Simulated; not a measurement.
# Hg6Th2, a composed functional: a self-consistent calculation at fixed positions

Program: an electronic-structure code (development build), plane waves with its own PAW datasets. The cell is strained, with displaced atoms. It was generated, and needn't be a real material.

## Input

Lengths are in Å, energies in eV and positions fractional. Keys for the starting density, mixing and convergence are left out.

```yaml
crystal:
  lattice:
    - [6.961222, -0.005571, -0.007107]
    - [-3.485436, 6.026027, 0.004083]
    - [-0.005187, 0.000446, 5.071477]
  atoms:
    - { symbol: Hg, position: [0.840124, 0.686458, 0.284483] }
    - { symbol: Hg, position: [0.172272, 0.824364, 0.732352] }
    - { symbol: Hg, position: [0.358492, 0.166816, 0.227473] }
    - { symbol: Hg, position: [0.170557, 0.345381, 0.725119] }
    - { symbol: Hg, position: [0.811081, 0.127327, 0.239316] }
    - { symbol: Hg, position: [0.673828, 0.822206, 0.765319] }
    - { symbol: Th, position: [0.352971, 0.709697, 0.254058] }
    - { symbol: Th, position: [0.679775, 0.312902, 0.732288] }
kpoints:
  mp_grid: { grid: [3, 3, 4], shift: [0.5, 0.5, 0.5] }
magnetization:
  spin_polarized: false
scf:
  occupations: { method: fermi_dirac }
  lower_state_search: "off"
hamiltonian:
  pseudopotentials: { kind: paw }
  xc: { exchange: r2scan, correlation: pbesol }
basis:
  ecutwfc: 500
```

## Result

- Free energy: -109574.4631 eV per cell, -13696.8079 eV per atom (its zero depends on the PAW datasets)
- Energy extrapolated to zero smearing: -109574.3957 eV per cell
- Valence electrons: 144
- k-points at the start of the run: 18
- Spin: not polarised

Electrons near each atom are the smooth valence density's integral over a sphere (radii in Å: Hg 1.40, Th 1.40). The spheres may overlap, only waves up to 11 Å⁻¹ are summed, and the values aren't ionic charges.

| Atom | Electrons |
|---|---|
| Hg 1 | 18.62 |
| Hg 2 | 18.68 |
| Hg 3 | 18.65 |
| Hg 4 | 18.59 |
| Hg 5 | 18.69 |
| Hg 6 | 18.66 |
| Th 7 | 8.46 |
| Th 8 | 8.42 |

Long-wave Fourier components of the smooth valence density, as the integral over the cell of the density times exp(-iG·r), in electrons:

| h k l | d, Å | Re | Im |
|---|---|---|---|
| 1 -1 0 | 6.031 | 6.30 | 0.98 |
| 0 1 0 | 6.023 | 14.4 | 5.74 |
| 1 0 0 | 6.023 | 4.56 | 3.05 |
| 0 0 1 | 5.072 | -4.04 | 0.16 |
| 1 -1 -1 | 3.885 | 16.3 | 3.18 |
| 1 0 -1 | 3.883 | -22.7 | -3.23 |
| 0 1 1 | 3.880 | -9.24 | -11.3 |
| 0 1 -1 | 3.879 | 18.2 | 4.66 |
| 1 -1 1 | 3.878 | -16.7 | 1.56 |
| 1 0 1 | 3.876 | 13.0 | 5.03 |
| 1 -2 0 | 3.481 | -18.0 | -2.07 |
| 2 -1 0 | 3.481 | -17.6 | 7.49 |
| 1 1 0 | 3.476 | -19.4 | 9.44 |
| 2 -2 0 | 3.016 | -38.6 | 4.66 |

This state isn't known to be the ground state.
